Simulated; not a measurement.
# C2Cl2Mn2, a composed functional +U: a self-consistent calculation at fixed positions

Program: an electronic-structure code (development build), plane waves with its own PAW datasets. The cell is a known structure type with other elements put in, at an estimated volume. It was generated, and needn't be a real material.

## Input

Lengths are in Å, energies in eV and positions fractional. Keys for the starting density, mixing and convergence are left out.

```yaml
crystal:
  lattice:
    - [3.78254358, 0.0, 0.0]
    - [0.0, 3.35793137, 0.0]
    - [0.0, 0.0, 8.03765511]
  atoms:
    - { symbol: C, position: [0.75, 0.75, 0.9446] }
    - { symbol: C, position: [0.25, 0.25, 0.0554] }
    - { symbol: Cl, position: [0.25, 0.25, 0.66804] }
    - { symbol: Cl, position: [0.75, 0.75, 0.33196] }
    - { symbol: Mn, position: [0.25, 0.75, 0.88068] }
    - { symbol: Mn, position: [0.75, 0.25, 0.11932] }
kpoints:
  mp_grid: { grid: [5, 5, 3], shift: [0.5, 0.5, 0.0] }
magnetization:
  spin_polarized: false
scf:
  occupations: { method: gaussian, width: 0.0113 }
  lower_state_search: "off"
hamiltonian:
  pseudopotentials: { kind: paw }
  xc: { exchange: { pbe: 0.54, slater: 0.46 }, correlation: pbesol }
  hubbard:
    projectors: all-electron-ortho-atomic
    sites: [{ species: Mn, l: d, u_eff: 4.71 }]
basis:
  ecutwfc: 420
```

## Result

- Free energy: -10322.2466 eV per cell, -1720.3744 eV per atom (its zero depends on the PAW datasets)
- Energy extrapolated to zero smearing: -10322.2466 eV per cell
- Valence electrons: 52
- k-points at the start of the run: 18
- Spin: not polarised

Electrons near each atom are the smooth valence density's integral over a sphere (radii in Å: C 1.06, Cl 1.28, Mn 1.40). The spheres may overlap, only waves up to 11 Å⁻¹ are summed, and the values aren't ionic charges.

| Atom | Electrons |
|---|---|
| C 1 | 3.57 |
| C 2 | 3.57 |
| Cl 3 | 6.13 |
| Cl 4 | 6.13 |
| Mn 5 | 14.93 |
| Mn 6 | 14.93 |

Eigenvalues of the Hubbard occupation matrices (for one spin):

- Mn 5 3d: 0.28 0.33 0.52 0.76 0.94
- Mn 6 3d: 0.28 0.33 0.52 0.76 0.94

Long-wave Fourier components of the smooth valence density, as its integral over the cell times exp(-iG·r), in electrons:

| h k l | d, Å | Re | Im |
|---|---|---|---|
| 0 0 1 | 8.038 | 21.2 | 0.00 |
| 0 0 2 | 4.019 | 1.30 | 0.00 |
| 1 0 1 | 3.422 | 20.3 | 0.00 |
| 1 0 -1 | 3.422 | -20.3 | 0.00 |
| 0 1 1 | 3.098 | -9.55 | 0.00 |
| 0 1 -1 | 3.098 | 9.55 | 0.00 |
| 1 0 2 | 2.754 | 11.8 | 0.00 |
| 1 0 -2 | 2.754 | -11.8 | 0.00 |
| 0 0 3 | 2.679 | -4.31 | 0.00 |
| 0 1 2 | 2.577 | -25.6 | 0.00 |
| 0 1 -2 | 2.577 | 25.6 | 0.00 |
| 1 1 0 | 2.511 | 9.61 | 0.00 |
| 1 -1 0 | 2.511 | -9.61 | 0.00 |
| 1 1 1 | 2.397 | 12.0 | 0.00 |

A later search on this cell and these settings reached a state 18 meV per atom lower, so the state above isn't the ground state.
